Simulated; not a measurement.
# SGa, r2SCAN: a self-consistent calculation at fixed positions

Program: an electronic-structure code (development build), plane waves with its own PAW datasets. The cell is a known structure type with other elements put in, then strained and with its atoms displaced. It was generated, and needn't be a real material.

## Input

Lengths are in Å, energies in eV and positions fractional. Keys for the starting density, mixing and convergence are left out.

```yaml
crystal:
  lattice:
    - [3.462308, 0.020814, -0.008423]
    - [0.020814, 3.451337, -0.008178]
    - [-0.008423, -0.008178, 3.417614]
  atoms:
    - { symbol: S, position: [0.001038, 0.011076, 0.000955] }
    - { symbol: Ga, position: [0.513157, 0.494998, 0.520221] }
kpoints:
  mp_grid: { grid: [5, 5, 5], shift: [0.0, 0.5, 0.0] }
magnetization:
  spin_polarized: false
scf:
  occupations: { method: fermi_dirac }
  lower_state_search: "off"
hamiltonian:
  pseudopotentials: { kind: paw }
  xc: r2scan
basis:
  ecutwfc: 500
```

## Result

- Free energy: -4695.8276 eV per cell, -2347.9138 eV per atom (its zero depends on the PAW datasets)
- Energy extrapolated to zero smearing: -4695.8137 eV per cell
- Valence electrons: 19
- k-points at the start of the run: 63
- Spin: not polarised

Electrons near each atom are the smooth valence density's integral over a sphere (radii in Å: S 1.32, Ga 1.40). The spheres may overlap, only waves up to 11 Å⁻¹ are summed, and the values aren't ionic charges.

| Atom | Electrons |
|---|---|
| S 1 | 5.11 |
| Ga 2 | 11.51 |

Long-wave Fourier components of the smooth valence density, as the integral over the cell of the density times exp(-iG·r), in electrons:

| h k l | d, Å | Re | Im |
|---|---|---|---|
| 1 0 0 | 3.462 | -6.36 | 0.78 |
| 0 1 0 | 3.451 | -6.41 | -0.53 |
| 0 0 1 | 3.418 | -6.31 | 1.20 |
| 1 1 0 | 2.459 | 9.67 | -0.54 |
| 1 0 -1 | 2.438 | 9.60 | 0.35 |
| 0 1 -1 | 2.434 | 9.49 | 1.15 |
| 1 -1 0 | 2.430 | 9.51 | -0.80 |
| 1 0 1 | 2.426 | 9.39 | -1.67 |
| 0 1 1 | 2.423 | 9.50 | -0.88 |
| 1 1 -1 | 2.002 | -6.24 | -0.58 |
| 1 1 1 | 1.990 | -6.14 | 1.17 |
| 1 -1 -1 | 1.980 | -6.23 | -0.04 |
| 1 -1 1 | 1.980 | -6.03 | 1.68 |
| 2 0 0 | 1.731 | 6.35 | -1.02 |

This state isn't known to be the ground state.
